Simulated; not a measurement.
# Lu4Pt2, r2SCAN: a self-consistent calculation at fixed positions

Program: an electronic-structure code (development build), plane waves with its own PAW datasets. The cell is a known structure type with other elements put in, at an estimated volume. It was generated, and needn't be a real material.

## Input

Lengths are in Å, energies in eV and positions fractional. Keys for the starting density, mixing and convergence are left out.

```yaml
crystal:
  lattice:
    - [3.96845, 0.0, 0.0]
    - [-1.984225, 3.43678, 0.0]
    - [0.0, 0.0, 10.650807]
  atoms:
    - { symbol: Lu, position: [0.3333, 0.6667, 0.375] }
    - { symbol: Lu, position: [0.6666, 0.3333, 0.875] }
    - { symbol: Lu, position: [0.0, 0.0, 0.625] }
    - { symbol: Lu, position: [0.0, 0.0, 0.125] }
    - { symbol: Pt, position: [0.3333, 0.6667, 0.0] }
    - { symbol: Pt, position: [0.6666, 0.3333, 0.5] }
kpoints:
  mp_grid: { grid: [5, 5, 2], shift: [0.0, 0.0, 0.5] }
magnetization:
  spin_polarized: false
scf:
  occupations: { method: gaussian, width: 0.2375 }
  lower_state_search: "off"
hamiltonian:
  pseudopotentials: { kind: paw }
  xc: r2scan
basis:
  ecutwfc: 500
```

## Result

- Free energy: -84052.8814 eV per cell, -14008.8136 eV per atom (its zero depends on the PAW datasets)
- Energy extrapolated to zero smearing: -84052.8412 eV per cell
- Valence electrons: 136
- k-points at the start of the run: 15
- Spin: not polarised

Electrons near each atom are the smooth valence density's integral over a sphere (radii in Å: Lu 1.40, Pt 1.40). The spheres may overlap, only waves up to 11 Å⁻¹ are summed, and the values aren't ionic charges.

| Atom | Electrons |
|---|---|
| Lu 1 | 23.01 |
| Lu 2 | 23.01 |
| Lu 3 | 23.02 |
| Lu 4 | 23.02 |
| Pt 5 | 17.42 |
| Pt 6 | 17.42 |

Long-wave Fourier components of the smooth valence density, as its integral over the cell times exp(-iG·r), in electrons:

| h k l | d, Å | Re | Im |
|---|---|---|---|
| 0 0 2 | 5.325 | 30.6 | 0.03 |
| 0 1 0 | 3.437 | 6.17 | 0.00 |
| 1 0 0 | 3.437 | 6.16 | -0.01 |
| 1 -1 0 | 3.437 | 6.16 | -0.01 |
| 0 1 1 | 3.271 | 22.0 | -1.65 |
| 0 1 -1 | 3.271 | -22.0 | -1.65 |
| 1 0 1 | 3.271 | -22.0 | 1.64 |
| 1 0 -1 | 3.271 | 22.0 | 1.66 |
| 1 -1 1 | 3.271 | 22.0 | -1.64 |
| 1 -1 -1 | 3.271 | -22.0 | -1.66 |
| 0 1 2 | 2.888 | -10.4 | -50.3 |
| 0 1 -2 | 2.888 | -10.4 | 50.3 |
| 1 0 2 | 2.888 | -10.4 | -50.3 |
| 1 0 -2 | 2.888 | -10.4 | 50.3 |

This state isn't known to be the ground state.
